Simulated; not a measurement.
# F6CdCr, PBE with spin-orbit coupling: a self-consistent calculation at fixed positions

Program: an electronic-structure code (development build), plane waves with its own PAW datasets. The cell is a known structure type with other elements put in, at an estimated volume. It was generated, and needn't be a real material.

## Input

Lengths are in Å, energies in eV and positions fractional. Keys for the starting density, mixing and convergence are left out.

```yaml
crystal:
  lattice:
    - [5.381544, 0.0, 0.0]
    - [-2.690772, 4.660558, 0.0]
    - [-2.690772, 1.553519, 4.749012]
  atoms:
    - { symbol: F, position: [0.385, 0.96, 0.21] }
    - { symbol: F, position: [0.04, 0.215, 0.21] }
    - { symbol: F, position: [0.785, 0.615, 0.21] }
    - { symbol: F, position: [0.615, 0.04, 0.79] }
    - { symbol: F, position: [0.96, 0.785, 0.79] }
    - { symbol: F, position: [0.215, 0.385, 0.79] }
    - { symbol: Cd, position: [0.0, 0.0, 0.0] }
    - { symbol: Cr, position: [0.5, 0.5, 0.5], spin: 3, spin_axis: [1.0, 0.0, 0.0] }
kpoints:
  mp_grid: { grid: [4, 4, 4], shift: [0.0, 0.0, 0.0] }
magnetization:
  noncollinear: true
  spin_orbit: true
scf:
  occupations: { method: fermi_dirac, width: 0.0104 }
hamiltonian:
  pseudopotentials: { kind: paw_fr }
  xc: pbe
basis:
  ecutwfc: 420
```

## Result

- Free energy: -16477.7912 eV per cell, -2059.7239 eV per atom (its zero depends on the PAW datasets)
- Energy extrapolated to zero smearing: -16477.7899 eV per cell
- Valence electrons: 76
- k-points at the start of the run: 36
- Spin: spinor wavefunctions
- Total spin moment of the cell: about (2.0, 0.0, 0.0) μB

Electrons near each atom are the smooth valence density's integral over a sphere (radii in Å: F 0.96, Cd 1.40, Cr 1.40). The spheres may overlap, only waves up to 11 Å⁻¹ are summed, and the values aren't ionic charges. The spin moments are the program's own, under a smooth weight round each atom that overlaps its neighbours', so an atom can show some of a neighbour's spin and they needn't add up to the total.

| Atom | Electrons | Spin moment (x, y, z), μB |
|---|---|---|
| F 1 | 6.67 | -0.19, 0.00, 0.00 |
| F 2 | 6.67 | -0.20, 0.00, 0.00 |
| F 3 | 6.67 | -0.19, 0.00, 0.00 |
| F 4 | 6.67 | -0.19, 0.00, 0.00 |
| F 5 | 6.67 | -0.20, 0.00, 0.00 |
| F 6 | 6.67 | -0.19, 0.00, 0.00 |
| Cd 7 | 20.15 | -0.51, -0.01, 0.00 |
| Cr 8 | 12.25 | 3.19, 0.00, 0.00 |

Long-wave Fourier components of the smooth valence density, as its integral over the cell times exp(-iG·r), in electrons:

| h k l | d, Å | Re | Im |
|---|---|---|---|
| 0 0 1 | 4.749 | 14.8 | 0.00 |
| 0 1 0 | 4.430 | 10.6 | 0.00 |
| 1 0 0 | 4.430 | 10.6 | 0.00 |
| 1 -1 -1 | 4.430 | 10.6 | 0.00 |
| 0 1 1 | 3.900 | 26.2 | 0.00 |
| 1 0 -1 | 3.900 | 26.2 | 0.00 |
| 1 -1 0 | 3.900 | 26.2 | 0.00 |
| 0 1 -1 | 2.830 | 23.4 | 0.00 |
| 1 0 1 | 2.830 | 23.4 | 0.00 |
| 1 -1 -2 | 2.830 | 23.4 | 0.00 |
| 1 1 0 | 2.691 | 6.62 | 0.00 |
| 1 -2 -1 | 2.691 | 6.62 | 0.00 |
| 2 -1 -1 | 2.691 | 6.62 | 0.00 |
| 0 1 2 | 2.431 | -0.64 | 0.00 |

This state isn't known to be the ground state.
